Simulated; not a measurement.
# Ag6Ca2B4, r2SCAN: a self-consistent calculation at fixed positions

Program: an electronic-structure code (development build), plane waves with its own PAW datasets. The cell is a slab in vacuum. It was generated, and needn't be a real material.

## Input

Lengths are in Å, energies in eV and positions fractional. Keys for the starting density, mixing and convergence are left out.

```yaml
crystal:
  lattice:
    - [3.172225, 0.0, 0.0]
    - [-0.066107, -5.895447, 0.0]
    - [0.0, 0.0, 19.06309]
  atoms:
    - { symbol: Ag, position: [0.015107, 0.928171, 0.023658] }
    - { symbol: Ag, position: [0.996948, 0.453157, 0.289219] }
    - { symbol: Ag, position: [0.938791, 0.467364, 0.025958] }
    - { symbol: Ag, position: [0.008488, 0.95704, 0.281411] }
    - { symbol: Ag, position: [0.032813, 0.206498, 0.153971] }
    - { symbol: Ag, position: [0.970116, 0.706391, 0.42635] }
    - { symbol: Ca, position: [0.49369, 0.691219, 0.14813] }
    - { symbol: Ca, position: [0.485511, 0.193094, 0.423857] }
    - { symbol: B, position: [0.484025, 0.197766, 0.241999] }
    - { symbol: B, position: [0.485816, 0.695908, 0.514084] }
    - { symbol: B, position: [0.513862, 0.233954, 0.062194] }
    - { symbol: B, position: [0.520296, 0.700899, 0.330781] }
kpoints:
  mp_grid: { grid: [6, 3, 1], shift: [0.0, 0.0, 0.0] }
magnetization:
  spin_polarized: false
scf:
  occupations: { method: fermi_dirac }
  lower_state_search: "off"
hamiltonian:
  pseudopotentials: { kind: paw }
  xc: r2scan
basis:
  ecutwfc: 500
```

## Result

- Free energy: -49882.9462 eV per cell, -4156.9122 eV per atom (its zero depends on the PAW datasets)
- Energy extrapolated to zero smearing: -49882.8352 eV per cell
- Valence electrons: 146
- k-points at the start of the run: 10
- Spin: not polarised

Electrons near each atom are the smooth valence density's integral over a sphere (radii in Å: Ag 1.40, Ca 1.40, B 1.15). The spheres may overlap, only waves up to 11 Å⁻¹ are summed, and the values aren't ionic charges.

| Atom | Electrons |
|---|---|
| Ag 1 | 18.02 |
| Ag 2 | 18.29 |
| Ag 3 | 18.23 |
| Ag 4 | 18.32 |
| Ag 5 | 18.32 |
| Ag 6 | 18.24 |
| Ca 7 | 8.42 |
| Ca 8 | 8.35 |
| B 9 | 2.65 |
| B 10 | 2.14 |
| B 11 | 2.61 |
| B 12 | 2.53 |

Long-wave Fourier components of the smooth valence density, as its integral over the cell times exp(-iG·r), in electrons:

| h k l | d, Å | Re | Im |
|---|---|---|---|
| 0 0 1 | 19.063 | 18.4 | -85.0 |
| 0 0 2 | 9.531 | 9.36 | 0.26 |
| 0 0 3 | 6.354 | 23.8 | -19.7 |
| 0 1 0 | 5.895 | -1.89 | 3.51 |
| 0 1 1 | 5.632 | -1.42 | -14.8 |
| 0 1 -1 | 5.632 | 8.00 | -13.2 |
| 0 1 2 | 5.014 | -20.7 | 10.2 |
| 0 1 -2 | 5.014 | 11.3 | 18.1 |
| 0 0 4 | 4.766 | 23.9 | -10.7 |
| 0 1 3 | 4.322 | 3.98 | 12.8 |
| 0 1 -3 | 4.322 | -11.2 | 4.22 |
| 0 0 5 | 3.813 | 8.15 | -28.9 |
| 0 1 4 | 3.706 | 1.34 | 9.23 |
| 0 1 -4 | 3.706 | 1.33 | 2.71 |

This state isn't known to be the ground state.
